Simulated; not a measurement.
# MnSb2O6, a composed functional: a self-consistent calculation at fixed positions

Program: an electronic-structure code (development build), plane waves with its own PAW datasets. The cell is disordered. It was generated, and needn't be a real material.

## Input

Lengths are in Å, energies in eV and positions fractional. Keys for the starting density, mixing and convergence are left out.

```yaml
crystal:
  lattice:
    - [4.118752, -0.540684, 0.317428]
    - [-0.154062, 5.714105, 0.923149]
    - [-0.491084, -0.588907, 4.704708]
  atoms:
    - { symbol: Mn, position: [0.128192, 0.557117, 0.175908] }
    - { symbol: Sb, position: [0.815603, 0.249493, 0.741712] }
    - { symbol: Sb, position: [0.743291, 0.940531, 0.250983] }
    - { symbol: O, position: [0.6965, 0.710064, 0.723489] }
    - { symbol: O, position: [0.295282, 0.155176, 0.992076] }
    - { symbol: O, position: [0.279219, 0.074926, 0.588631] }
    - { symbol: O, position: [0.353431, 0.455626, 0.633682] }
    - { symbol: O, position: [0.589643, 0.355659, 0.289981] }
    - { symbol: O, position: [0.250105, 0.756439, 0.722618] }
kpoints:
  mp_grid: { grid: [5, 3, 4], shift: [0.5, 0.0, 0.5] }
magnetization:
  spin_polarized: false
scf:
  occupations: { method: fermi_dirac }
  lower_state_search: "off"
hamiltonian:
  pseudopotentials: { kind: paw }
  xc: { exchange: r2scan, correlation: pbesol }
basis:
  ecutwfc: 500
```

## Result

- Free energy: -20318.5249 eV per cell, -2257.6139 eV per atom (its zero depends on the PAW datasets)
- Energy extrapolated to zero smearing: -20318.4040 eV per cell
- Valence electrons: 81
- k-points at the start of the run: 30
- Spin: not polarised

Electrons near each atom are the smooth valence density's integral over a sphere (radii in Å: Mn 1.40, Sb 1.40, O 0.95). The spheres may overlap, only waves up to 11 Å⁻¹ are summed, and the values aren't ionic charges.

| Atom | Electrons |
|---|---|
| Mn 1 | 13.76 |
| Sb 2 | 12.78 |
| Sb 3 | 12.72 |
| O 4 | 5.36 |
| O 5 | 5.45 |
| O 6 | 5.43 |
| O 7 | 5.43 |
| O 8 | 5.45 |
| O 9 | 5.31 |

Long-wave Fourier components of the smooth valence density, as its integral over the cell times exp(-iG·r), in electrons:

| h k l | d, Å | Re | Im |
|---|---|---|---|
| 0 1 0 | 5.727 | -2.58 | -5.36 |
| 0 0 1 | 4.763 | -0.81 | 0.99 |
| 1 0 0 | 4.124 | 0.78 | 0.62 |
| 0 1 1 | 3.731 | 4.87 | 1.46 |
| 1 -1 0 | 3.598 | -7.23 | 8.09 |
| 0 1 -1 | 3.597 | -8.19 | -0.74 |
| 1 1 0 | 3.142 | -0.05 | 12.5 |
| 1 0 -1 | 3.126 | 3.85 | 0.16 |
| 1 0 1 | 3.110 | 7.22 | -5.41 |
| 1 -1 -1 | 2.910 | -8.92 | 0.63 |
| 0 2 0 | 2.864 | 0.88 | -3.60 |
| 1 -1 1 | 2.833 | 0.09 | 1.78 |
| 1 1 1 | 2.643 | 14.8 | 13.2 |
| 1 1 -1 | 2.603 | -26.1 | -7.10 |

This state isn't known to be the ground state.
